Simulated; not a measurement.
# Pd3Se8As2, LDA: a self-consistent calculation at fixed positions

Program: an electronic-structure code (development build), plane waves with its own PAW datasets. The cell is disordered. It was generated, and needn't be a real material.

## Input

Lengths are in Å, energies in eV and positions fractional. Keys for the starting density, mixing and convergence are left out.

```yaml
crystal:
  lattice:
    - [6.69045, -0.459442, 0.38551]
    - [-0.711987, 7.458712, 0.304986]
    - [0.233852, 1.221501, 7.873089]
  atoms:
    - { symbol: Pd, position: [0.508955, 0.369899, 0.377538] }
    - { symbol: Pd, position: [0.619375, 0.840329, 0.463869] }
    - { symbol: Pd, position: [0.071745, 0.834834, 0.855073] }
    - { symbol: Se, position: [0.328642, 0.028028, 0.209621] }
    - { symbol: Se, position: [0.86613, 0.537709, 0.647623] }
    - { symbol: Se, position: [0.820976, 0.049873, 0.08638] }
    - { symbol: Se, position: [0.977738, 0.700819, 0.264591] }
    - { symbol: Se, position: [0.666768, 0.110247, 0.730803] }
    - { symbol: Se, position: [0.304508, 0.529481, 0.727819] }
    - { symbol: As, position: [0.587563, 0.36598, 0.976283] }
    - { symbol: As, position: [0.023793, 0.137303, 0.458546] }
    - { symbol: Se, position: [0.122489, 0.397785, 0.104124] }
    - { symbol: Se, position: [0.481475, 0.725209, 0.053195] }
kpoints:
  mp_grid: { grid: [3, 3, 3], shift: [0.0, 0.5, 0.5] }
magnetization:
  spin_polarized: false
scf:
  occupations: { method: fermi_dirac }
  lower_state_search: "off"
hamiltonian:
  pseudopotentials: { kind: paw }
  xc: lda
basis:
  ecutwfc: 420
```

## Result

- Free energy: -73133.2190 eV per cell, -5625.6322 eV per atom (its zero depends on the PAW datasets)
- Energy extrapolated to zero smearing: -73132.9987 eV per cell
- Valence electrons: 212
- k-points at the start of the run: 14
- Spin: not polarised

Electrons near each atom are the smooth valence density's integral over a sphere (radii in Å: Pd 1.40, Se 1.40, As 1.40). The spheres may overlap, only waves up to 11 Å⁻¹ are summed, and the values aren't ionic charges.

| Atom | Electrons |
|---|---|
| Pd 1 | 16.78 |
| Pd 2 | 16.79 |
| Pd 3 | 16.78 |
| Se 4 | 14.58 |
| Se 5 | 14.54 |
| Se 6 | 14.55 |
| Se 7 | 14.53 |
| Se 8 | 14.58 |
| Se 9 | 14.55 |
| As 10 | 13.46 |
| As 11 | 13.41 |
| Se 12 | 14.55 |
| Se 13 | 14.55 |

Long-wave Fourier components of the smooth valence density, as its integral over the cell times exp(-iG·r), in electrons:

| h k l | d, Å | Re | Im |
|---|---|---|---|
| 0 0 1 | 7.779 | 10.5 | -13.1 |
| 0 1 0 | 7.245 | -1.75 | 4.94 |
| 1 0 0 | 6.591 | -4.40 | 10.2 |
| 0 1 1 | 5.944 | -4.24 | -10.8 |
| 1 -1 0 | 5.376 | 2.15 | 4.46 |
| 1 0 1 | 5.324 | -9.59 | -10.7 |
| 0 1 -1 | 4.830 | 5.44 | 16.5 |
| 1 0 -1 | 4.778 | 10.6 | -16.8 |
| 1 -1 -1 | 4.559 | -7.44 | 19.2 |
| 1 1 0 | 4.493 | 10.3 | 24.6 |
| 1 -1 1 | 4.297 | -14.1 | -14.6 |
| 1 1 1 | 4.282 | 5.37 | 30.5 |
| 0 0 2 | 3.889 | -1.70 | -10.6 |
| 0 1 2 | 3.764 | -0.23 | 0.80 |

This state isn't known to be the ground state.
